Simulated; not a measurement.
# K4OBr2, r2SCAN: a self-consistent calculation at fixed positions

Program: an electronic-structure code (development build), plane waves with its own PAW datasets. The cell is disordered. It was generated, and needn't be a real material.

## Input

Lengths are in Å, energies in eV and positions fractional. Keys for the starting density, mixing and convergence are left out.

```yaml
crystal:
  lattice:
    - [6.537725, 0.542436, -0.455822]
    - [0.538662, 7.070118, 0.312743]
    - [-1.539566, 0.271765, 5.544779]
  atoms:
    - { symbol: K, position: [0.28546, 0.433672, 0.919446] }
    - { symbol: K, position: [0.184067, 0.917383, 0.29928] }
    - { symbol: K, position: [0.613505, 0.828039, 0.005795] }
    - { symbol: K, position: [0.655373, 0.483427, 0.555866] }
    - { symbol: O, position: [0.746122, 0.169352, 0.19785] }
    - { symbol: Br, position: [0.022804, 0.095058, 0.722361] }
    - { symbol: Br, position: [0.945435, 0.41865, 0.207212] }
kpoints:
  mp_grid: { grid: [3, 3, 4], shift: [0.5, 0.0, 0.5] }
magnetization:
  spin_polarized: false
scf:
  occupations: { method: fermi_dirac }
  lower_state_search: "off"
hamiltonian:
  pseudopotentials: { kind: paw }
  xc: r2scan
basis:
  ecutwfc: 500
```

## Result

- Free energy: -12327.1647 eV per cell, -1761.0235 eV per atom (its zero depends on the PAW datasets)
- Energy extrapolated to zero smearing: -12327.1249 eV per cell
- Valence electrons: 56
- k-points at the start of the run: 18
- Spin: not polarised

Electrons near each atom are the smooth valence density's integral over a sphere (radii in Å: K 1.40, O 0.95, Br 1.40). The spheres may overlap, only waves up to 11 Å⁻¹ are summed, and the values aren't ionic charges.

| Atom | Electrons |
|---|---|
| K 1 | 7.82 |
| K 2 | 7.82 |
| K 3 | 7.82 |
| K 4 | 7.82 |
| O 5 | 5.41 |
| Br 6 | 6.09 |
| Br 7 | 6.05 |

Long-wave Fourier components of the smooth valence density, as its integral over the cell times exp(-iG·r), in electrons:

| h k l | d, Å | Re | Im |
|---|---|---|---|
| 0 1 0 | 6.954 | -1.61 | -5.05 |
| 1 0 0 | 6.100 | 2.81 | 3.96 |
| 0 0 1 | 5.396 | 7.00 | -6.55 |
| 1 1 0 | 5.085 | 7.63 | -9.59 |
| 1 0 -1 | 4.981 | -6.70 | 1.59 |
| 0 1 1 | 4.556 | 2.13 | -3.78 |
| 1 -1 0 | 4.210 | 2.32 | 4.52 |
| 1 1 -1 | 4.118 | -9.71 | 11.3 |
| 0 1 -1 | 4.020 | 0.67 | 6.43 |
| 1 -1 -1 | 3.984 | 3.80 | 2.08 |
| 1 0 1 | 3.490 | -0.18 | -5.14 |
| 0 2 0 | 3.477 | 9.94 | 10.2 |
| 1 1 1 | 3.389 | -12.6 | 5.83 |
| 1 2 0 | 3.300 | 9.89 | -9.15 |

This state isn't known to be the ground state.
